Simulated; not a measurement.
# La8Pt8Pb8, a composed functional: a self-consistent calculation at fixed positions

Program: an electronic-structure code (development build), plane waves with its own PAW datasets. The cell is a crystal's, with a point defect. It was generated, and needn't be a real material.

## Input

Lengths are in Å, energies in eV and positions fractional. Keys for the starting density, mixing and convergence are left out.

```yaml
crystal:
  lattice:
    - [7.837524, 4.534168, 0.005877]
    - [-8.064181, 4.901809, 0.154272]
    - [-0.079009, 0.138305, 8.508274]
  atoms:
    - { symbol: La, position: [0.980057, 0.281365, 0.58736] }
    - { symbol: Pt, position: [0.487026, 0.768744, 0.600674] }
    - { symbol: Pt, position: [0.271283, 0.476569, 0.091715] }
    - { symbol: Pt, position: [0.775375, 0.992641, 0.088231] }
    - { symbol: Pt, position: [0.236672, 0.027012, 0.922826] }
    - { symbol: Pt, position: [0.729342, 0.523945, 0.898596] }
    - { symbol: Pt, position: [0.523388, 0.238796, 0.407579] }
    - { symbol: Pt, position: [0.023771, 0.726478, 0.413863] }
    - { symbol: La, position: [0.88059, 0.384719, 0.201074] }
    - { symbol: La, position: [0.372474, 0.875437, 0.189816] }
    - { symbol: La, position: [0.376821, 0.368927, 0.695164] }
    - { symbol: La, position: [0.882815, 0.864846, 0.694235] }
    - { symbol: Pt, position: [0.123826, 0.12549, 0.304433] }
    - { symbol: La, position: [0.627691, 0.627544, 0.314023] }
    - { symbol: La, position: [0.632972, 0.120683, 0.804264] }
    - { symbol: La, position: [0.140717, 0.626424, 0.813739] }
    - { symbol: Pb, position: [0.037416, 0.214023, 0.933275] }
    - { symbol: Pb, position: [0.525766, 0.717737, 0.918568] }
    - { symbol: Pb, position: [0.710595, 0.039971, 0.423233] }
    - { symbol: Pb, position: [0.210568, 0.535688, 0.416243] }
    - { symbol: Pb, position: [0.786389, 0.463381, 0.587686] }
    - { symbol: Pb, position: [0.278673, 0.962318, 0.567268] }
    - { symbol: Pb, position: [0.459647, 0.288372, 0.082983] }
    - { symbol: Pb, position: [0.969177, 0.781293, 0.081199] }
kpoints:
  mp_grid: { grid: [3, 2, 2], shift: [0.0, 0.0, 0.5] }
magnetization:
  spin_polarized: false
scf:
  occupations: { method: fermi_dirac, width: 0.1149 }
  lower_state_search: "off"
hamiltonian:
  pseudopotentials: { kind: paw }
  xc:
    exchange: { pbe: { weight: 1.0, kappa: 0.807, mu: 0.1792 } }
    correlation: { pbe: { weight: 1.0, beta: 0.0864 } }
basis:
  ecutwfc: 420
```

## Result

- Free energy: -243804.7312 eV per cell, -10158.5305 eV per atom (its zero depends on the PAW datasets)
- Energy extrapolated to zero smearing: -243804.3693 eV per cell
- Valence electrons: 344
- k-points at the start of the run: 6
- Spin: not polarised

Electrons near each atom are the smooth valence density's integral over a sphere (radii in Å: La 1.40, Pt 1.40, Pb 1.40). The spheres may overlap, only waves up to 11 Å⁻¹ are summed, and the values aren't ionic charges.

| Atom | Electrons |
|---|---|
| La 1 | 8.60 |
| Pt 2 | 16.89 |
| Pt 3 | 16.89 |
| Pt 4 | 16.86 |
| Pt 5 | 16.88 |
| Pt 6 | 16.87 |
| Pt 7 | 16.85 |
| Pt 8 | 16.91 |
| La 9 | 8.16 |
| La 10 | 8.14 |
| La 11 | 8.16 |
| La 12 | 8.14 |
| Pt 13 | 16.54 |
| La 14 | 8.12 |
| La 15 | 8.18 |
| La 16 | 8.18 |
| Pb 17 | 12.21 |
| Pb 18 | 12.15 |
| Pb 19 | 12.19 |
| Pb 20 | 12.26 |
| Pb 21 | 12.25 |
| Pb 22 | 12.09 |
| Pb 23 | 12.10 |
| Pb 24 | 12.10 |

Long-wave Fourier components of the smooth valence density, as the integral over the cell of the density times exp(-iG·r), in electrons:

| h k l | d, Å | Re | Im |
|---|---|---|---|
| 0 0 1 | 8.504 | 4.19 | -11.7 |
| 0 1 0 | 8.277 | 3.59 | 0.80 |
| 1 0 0 | 7.944 | -1.42 | -8.09 |
| 1 -1 0 | 7.943 | 7.94 | -7.30 |
| 0 1 1 | 6.046 | -12.4 | -11.9 |
| 1 0 1 | 5.860 | -5.05 | -13.1 |
| 1 -1 -1 | 5.856 | 32.0 | 14.5 |
| 0 1 -1 | 5.822 | 12.7 | 0.75 |
| 1 -1 1 | 5.755 | 37.4 | 3.19 |
| 1 0 -1 | 5.752 | 12.4 | 10.6 |
| 1 1 0 | 4.712 | 0.51 | -0.22 |
| 1 -2 0 | 4.712 | 10.7 | 11.3 |
| 2 -1 0 | 4.527 | 5.27 | -15.1 |
| 0 0 2 | 4.252 | 42.9 | 10.9 |

This state isn't known to be the ground state.
